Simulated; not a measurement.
# Br2Li2H8O4, r2SCAN: a self-consistent calculation at fixed positions

Program: an electronic-structure code (development build), plane waves with its own PAW datasets. The cell is a crystal's, with a point defect. It was generated, and needn't be a real material.

## Input

Lengths are in Å, energies in eV and positions fractional. Keys for the starting density, mixing and convergence are left out.

```yaml
crystal:
  lattice:
    - [5.282914, -0.005735, 0.032878]
    - [2.631098, 5.763204, -0.113862]
    - [0.916425, 2.559047, 5.743608]
  atoms:
    - { symbol: Br, position: [0.261533, 0.130762, 0.233604] }
    - { symbol: Br, position: [0.747761, 0.892495, 0.756965] }
    - { symbol: Li, position: [0.312675, 0.379451, 0.47958] }
    - { symbol: Li, position: [0.679662, 0.61698, 0.512153] }
    - { symbol: H, position: [0.980827, 0.727386, 0.295513] }
    - { symbol: O, position: [0.011903, 0.282672, 0.686633] }
    - { symbol: O, position: [0.607518, 0.472271, 0.292648] }
    - { symbol: O, position: [0.376682, 0.50944, 0.722017] }
    - { symbol: H, position: [0.955621, 0.875334, 0.299703] }
    - { symbol: H, position: [0.027426, 0.140853, 0.684574] }
    - { symbol: H, position: [0.786456, 0.385807, 0.30709] }
    - { symbol: H, position: [0.188108, 0.626441, 0.695461] }
    - { symbol: H, position: [0.574868, 0.618142, 0.14815] }
    - { symbol: O, position: [0.394669, 0.381372, 0.864707] }
    - { symbol: H, position: [0.98508, 0.762043, 0.127046] }
    - { symbol: H, position: [0.027541, 0.219682, 0.879461] }
kpoints:
  mp_grid: { grid: [4, 4, 3], shift: [0.5, 0.5, 0.0] }
magnetization:
  spin_polarized: false
scf:
  occupations: { method: fermi_dirac }
  lower_state_search: "off"
hamiltonian:
  pseudopotentials: { kind: paw }
  xc: r2scan
total_charge: 2
basis:
  ecutwfc: 500
```

## Result

- Free energy: -8389.2199 eV per cell, -524.3262 eV per atom (its zero depends on the PAW datasets)
- Energy extrapolated to zero smearing: -8389.1553 eV per cell
- Valence electrons: 50
- k-points at the start of the run: 24
- Spin: not polarised

Electrons near each atom are the smooth valence density's integral over a sphere (radii in Å: Br 1.40, Li 1.40, H 0.66, O 0.95). The spheres may overlap, only waves up to 11 Å⁻¹ are summed, and the values aren't ionic charges.

| Atom | Electrons |
|---|---|
| Br 1 | 5.92 |
| Br 2 | 5.90 |
| Li 3 | 2.96 |
| Li 4 | 2.80 |
| H 5 | 0.75 |
| O 6 | 5.98 |
| O 7 | 6.10 |
| O 8 | 7.47 |
| H 9 | 0.53 |
| H 10 | 1.33 |
| H 11 | 1.33 |
| H 12 | 1.11 |
| H 13 | 1.01 |
| O 14 | 7.21 |
| H 15 | 0.47 |
| H 16 | 0.70 |

Long-wave Fourier components of the smooth valence density, as its integral over the cell times exp(-iG·r), in electrons:

| h k l | d, Å | Re | Im |
|---|---|---|---|
| 0 0 1 | 5.794 | -4.79 | 7.39 |
| 0 1 0 | 5.319 | -11.8 | -9.05 |
| 0 1 1 | 4.998 | 5.28 | -2.74 |
| 1 0 0 | 4.807 | -5.45 | -3.17 |
| 1 1 0 | 4.564 | 0.92 | 1.25 |
| 1 1 1 | 4.285 | -9.71 | 3.82 |
| 1 0 -1 | 3.745 | -3.55 | -4.65 |
| 1 0 1 | 3.656 | 0.97 | 0.43 |
| 0 1 -1 | 3.329 | 0.96 | 2.16 |
| 1 1 -1 | 3.144 | 6.76 | 5.31 |
| 0 1 2 | 3.096 | 3.17 | 0.22 |
| 1 2 1 | 3.089 | 7.17 | -3.78 |
| 1 -1 0 | 3.026 | 17.2 | 3.28 |
| 1 -1 -1 | 2.986 | 15.4 | -3.23 |

This state isn't known to be the ground state.
